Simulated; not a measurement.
# Pt2Cu2Se10K2, r2SCAN: a self-consistent calculation at fixed positions

Program: an electronic-structure code (development build), plane waves with its own PAW datasets. The cell is a slab in vacuum. It was generated, and needn't be a real material.

## Input

Lengths are in Å, energies in eV and positions fractional. Keys for the starting density, mixing and convergence are left out.

```yaml
crystal:
  lattice:
    - [6.021671, 0.0, 0.0]
    - [-1.932405, -8.493899, 0.0]
    - [0.0, 0.0, 17.257852]
  atoms:
    - { symbol: Pt, position: [0.477276, 0.494403, 0.40681] }
    - { symbol: Pt, position: [0.508478, 0.523441, 0.205645] }
    - { symbol: Cu, position: [0.138646, 0.606435, 0.102067] }
    - { symbol: Cu, position: [0.877043, 0.405733, 0.30688] }
    - { symbol: Se, position: [0.738641, 0.628191, 0.092827] }
    - { symbol: Se, position: [0.286433, 0.365148, 0.312069] }
    - { symbol: Se, position: [0.719212, 0.890962, 0.093763] }
    - { symbol: Se, position: [0.275269, 0.097162, 0.313045] }
    - { symbol: Se, position: [0.053668, 0.654522, 0.310423] }
    - { symbol: Se, position: [0.964365, 0.32027, 0.096955] }
    - { symbol: Se, position: [0.320191, 0.733467, 0.405701] }
    - { symbol: Se, position: [0.686315, 0.282594, 0.200595] }
    - { symbol: Se, position: [0.705668, 0.286216, 0.405135] }
    - { symbol: Se, position: [0.317708, 0.729635, 0.206742] }
    - { symbol: K, position: [0.253933, 0.060676, 0.095605] }
    - { symbol: K, position: [0.743568, 0.959744, 0.30373] }
kpoints:
  mp_grid: { grid: [3, 2, 1], shift: [0.0, 0.0, 0.0] }
magnetization:
  spin_polarized: false
scf:
  occupations: { method: fermi_dirac, width: 0.1155 }
  lower_state_search: "off"
hamiltonian:
  pseudopotentials: { kind: paw }
  xc: r2scan
basis:
  ecutwfc: 500
```

## Result

- Free energy: -96204.6206 eV per cell, -6012.7888 eV per atom (its zero depends on the PAW datasets)
- Energy extrapolated to zero smearing: -96204.4358 eV per cell
- Valence electrons: 252
- k-points at the start of the run: 4
- Spin: not polarised

Electrons near each atom are the smooth valence density's integral over a sphere (radii in Å: Pt 1.40, Cu 1.40, Se 1.40, K 1.40). The spheres may overlap, only waves up to 11 Å⁻¹ are summed, and the values aren't ionic charges.

| Atom | Electrons |
|---|---|
| Pt 1 | 17.17 |
| Pt 2 | 17.15 |
| Cu 3 | 18.50 |
| Cu 4 | 19.15 |
| Se 5 | 15.10 |
| Se 6 | 15.51 |
| Se 7 | 15.01 |
| Se 8 | 14.99 |
| Se 9 | 15.28 |
| Se 10 | 15.00 |
| Se 11 | 15.10 |
| Se 12 | 15.08 |
| Se 13 | 15.15 |
| Se 14 | 15.29 |
| K 15 | 7.82 |
| K 16 | 7.84 |

Long-wave Fourier components of the smooth valence density, as its integral over the cell times exp(-iG·r), in electrons:

| h k l | d, Å | Re | Im |
|---|---|---|---|
| 0 0 1 | 17.258 | 7.10 | -187 |
| 0 0 2 | 8.629 | -49.1 | -0.38 |
| 0 1 0 | 8.494 | -68.7 | 1.68 |
| 0 1 1 | 7.621 | 3.75 | 70.5 |
| 0 1 -1 | 7.621 | 10.6 | -33.2 |
| 0 1 2 | 6.053 | 40.5 | 7.56 |
| 0 1 -2 | 6.053 | -9.09 | 18.6 |
| 1 0 0 | 5.872 | -10.9 | -2.65 |
| 0 0 3 | 5.753 | 19.5 | -50.7 |
| 1 0 1 | 5.559 | 16.9 | 25.5 |
| 1 0 -1 | 5.559 | 29.6 | 8.68 |
| 1 -1 0 | 5.426 | -31.4 | 3.95 |
| 1 -1 1 | 5.176 | 2.63 | 36.5 |
| 1 -1 -1 | 5.176 | 4.37 | -13.3 |

This state isn't known to be the ground state.
